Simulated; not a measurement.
# FeO3Bi, PBE +U with spin-orbit coupling: a self-consistent calculation at fixed positions

Program: an electronic-structure code (development build), plane waves with its own PAW datasets. The cell is strained, with displaced atoms. It was generated, and needn't be a real material.

## Input

Lengths are in Å, energies in eV and positions fractional. Keys for the starting density, mixing and convergence are left out.

```yaml
crystal:
  lattice:
    - [3.960055, -0.030062, 0.003273]
    - [-0.002415, 4.026881, -0.057648]
    - [0.030711, -0.029958, 4.066675]
  atoms:
    - { symbol: Fe, position: [0.514592, 0.521128, 0.528864], spin: 4, spin_axis: [0.99997, -0.00759, 0.00083] }
    - { symbol: O, position: [0.01582, 0.496597, 0.462747] }
    - { symbol: O, position: [0.5298, 0.004686, 0.534131] }
    - { symbol: O, position: [0.478528, 0.572848, 0.96595] }
    - { symbol: Bi, position: [0.007211, 0.006301, 0.998385] }
kpoints:
  mp_grid: { grid: [5, 5, 5], shift: [0.5, 0.5, 0.5] }
magnetization:
  noncollinear: true
  spin_orbit: true
scf:
  occupations: { method: gaussian, width: 0.1662 }
hamiltonian:
  pseudopotentials: { kind: paw_fr }
  xc: pbe
  hubbard:
    projectors: all-electron-ortho-atomic
    sites: [{ species: Fe, l: d, u_eff: 6.04 }]
basis:
  ecutwfc: 420
```

## Result

- Free energy: -18615.5766 eV per cell, -3723.1153 eV per atom (its zero depends on the PAW datasets)
- Energy extrapolated to zero smearing: -18615.5718 eV per cell
- Valence electrons: 49
- k-points at the start of the run: 125
- Spin: spinor wavefunctions
- Total spin moment of the cell: about (2.3, -4.2, 1.0) μB

Electrons near each atom are the smooth valence density's integral over a sphere (radii in Å: Fe 1.40, O 0.95, Bi 1.40). The spheres may overlap, only waves up to 11 Å⁻¹ are summed, and the values aren't ionic charges. The spin moments are the program's own, under a smooth weight round each atom that overlaps its neighbours', so an atom can show some of a neighbour's spin and they needn't add up to the total.

| Atom | Electrons | Spin moment (x, y, z), μB |
|---|---|---|
| Fe 1 | 16.06 | 1.89, -3.55, 0.83 |
| O 2 | 5.63 | 0.22, -0.41, 0.10 |
| O 3 | 5.63 | 0.21, -0.39, 0.09 |
| O 4 | 5.66 | 0.25, -0.48, 0.11 |
| Bi 5 | 12.40 | 0.01, -0.01, 0.00 |

Eigenvalues of the Hubbard occupation matrices (spin and orbital together):

- Fe 1 3d: 0.08 0.09 0.10 0.24 0.27 0.99 0.99 1.00 1.00 1.00

Long-wave Fourier components of the smooth valence density, as its integral over the cell times exp(-iG·r), in electrons:

| h k l | d, Å | Re | Im |
|---|---|---|---|
| 0 0 1 | 4.066 | -7.57 | 3.41 |
| 0 1 0 | 4.026 | -7.27 | 3.32 |
| 1 0 0 | 3.960 | -7.75 | 0.46 |
| 0 1 -1 | 2.892 | 14.9 | 1.16 |
| 1 0 1 | 2.849 | 13.4 | -6.98 |
| 1 -1 0 | 2.835 | 13.1 | 4.06 |
| 0 1 1 | 2.830 | 13.3 | -0.35 |
| 1 0 -1 | 2.825 | 13.9 | 2.46 |
| 1 1 0 | 2.812 | 13.3 | -3.12 |
| 1 -1 1 | 2.349 | 5.98 | 3.12 |
| 1 1 -1 | 2.323 | 6.44 | -3.13 |
| 1 1 1 | 2.303 | 7.39 | 1.97 |
| 1 -1 -1 | 2.303 | 6.79 | -1.89 |
| 0 0 2 | 2.033 | 20.8 | -1.52 |

This state isn't known to be the ground state.
